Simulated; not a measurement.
# WAu5, LDA +U with spin-orbit coupling: a self-consistent calculation at fixed positions

Program: an electronic-structure code (development build), plane waves with its own PAW datasets. The cell is a known structure type with other elements put in, then strained and with its atoms displaced. It was generated, and needn't be a real material.

## Input

Lengths are in Å, energies in eV and positions fractional. Keys for the starting density, mixing and convergence are left out.

```yaml
crystal:
  lattice:
    - [0.033311, 3.756584, 3.782019]
    - [3.740676, 0.030914, 3.784415]
    - [3.728057, 3.746361, 0.043534]
  atoms:
    - { symbol: W, position: [0.017666, 0.000817, 0.977066], spin: 1, spin_axis: [-0.26165, -0.66941, 0.69529] }
    - { symbol: Au, position: [0.598693, 0.63199, 0.630791] }
    - { symbol: Au, position: [0.138078, 0.617876, 0.621616] }
    - { symbol: Au, position: [0.648593, 0.610328, 0.127578] }
    - { symbol: Au, position: [0.613264, 0.1236, 0.62495] }
    - { symbol: Au, position: [0.254549, 0.245525, 0.253284] }
kpoints:
  mp_grid: { grid: [4, 4, 4], shift: [0.5, 0.0, 0.0] }
magnetization:
  noncollinear: true
  spin_orbit: true
scf:
  occupations: { method: fermi_dirac }
hamiltonian:
  pseudopotentials: { kind: paw_fr }
  xc: lda
  hubbard:
    projectors: all-electron-ortho-atomic
    sites: [{ species: W, l: d, u_eff: 2.93 }]
basis:
  ecutwfc: 420
```

## Result

- Free energy: -74651.5842 eV per cell, -12441.9307 eV per atom (its zero depends on the PAW datasets)
- Energy extrapolated to zero smearing: -74651.5423 eV per cell
- Valence electrons: 109
- k-points at the start of the run: 64
- Spin: spinor wavefunctions
- Total spin moment of the cell: about (-0.9, -3.4, 0.6) μB

Electrons near each atom are the smooth valence density's integral over a sphere (radii in Å: W 1.40, Au 1.40). The spheres may overlap, only waves up to 11 Å⁻¹ are summed, and the values aren't ionic charges. The spin moments are the program's own, under a smooth weight round each atom that overlaps its neighbours', so an atom can show some of a neighbour's spin and they needn't add up to the total.

| Atom | Electrons | Spin moment (x, y, z), μB |
|---|---|---|
| W 1 | 12.02 | -0.50, -1.99, 0.36 |
| Au 2 | 18.14 | -0.02, -0.08, 0.01 |
| Au 3 | 18.18 | -0.02, -0.07, 0.01 |
| Au 4 | 18.14 | -0.02, -0.07, 0.01 |
| Au 5 | 18.15 | -0.02, -0.07, 0.01 |
| Au 6 | 17.72 | -0.01, -0.03, 0.01 |

Eigenvalues of the Hubbard occupation matrices (spin and orbital together):

- W 1 5d: 0.13 0.14 0.14 0.15 0.16 0.70 0.86 0.87 0.91 0.91

Long-wave Fourier components of the smooth valence density, as its integral over the cell times exp(-iG·r), in electrons:

| h k l | d, Å | Re | Im |
|---|---|---|---|
| 1 1 1 | 4.358 | -11.7 | -4.89 |
| 0 1 0 | 4.310 | -11.4 | 5.12 |
| 1 0 0 | 4.306 | -13.0 | 2.93 |
| 0 0 1 | 4.291 | -11.4 | 7.51 |
| 1 1 0 | 3.761 | -4.55 | -0.98 |
| 1 0 1 | 3.736 | 1.11 | 0.93 |
| 0 1 1 | 3.717 | -6.20 | 1.18 |
| 2 1 1 | 2.665 | 16.7 | -3.26 |
| 1 2 1 | 2.660 | 16.7 | -0.66 |
| 1 1 2 | 2.642 | 16.4 | 1.96 |
| 0 1 -1 | 2.636 | 16.4 | -1.47 |
| 1 -1 0 | 2.628 | 15.9 | -0.92 |
| 1 0 -1 | 2.628 | 16.1 | 3.56 |
| 2 2 1 | 2.280 | 19.5 | -18.3 |

This state isn't known to be the ground state.
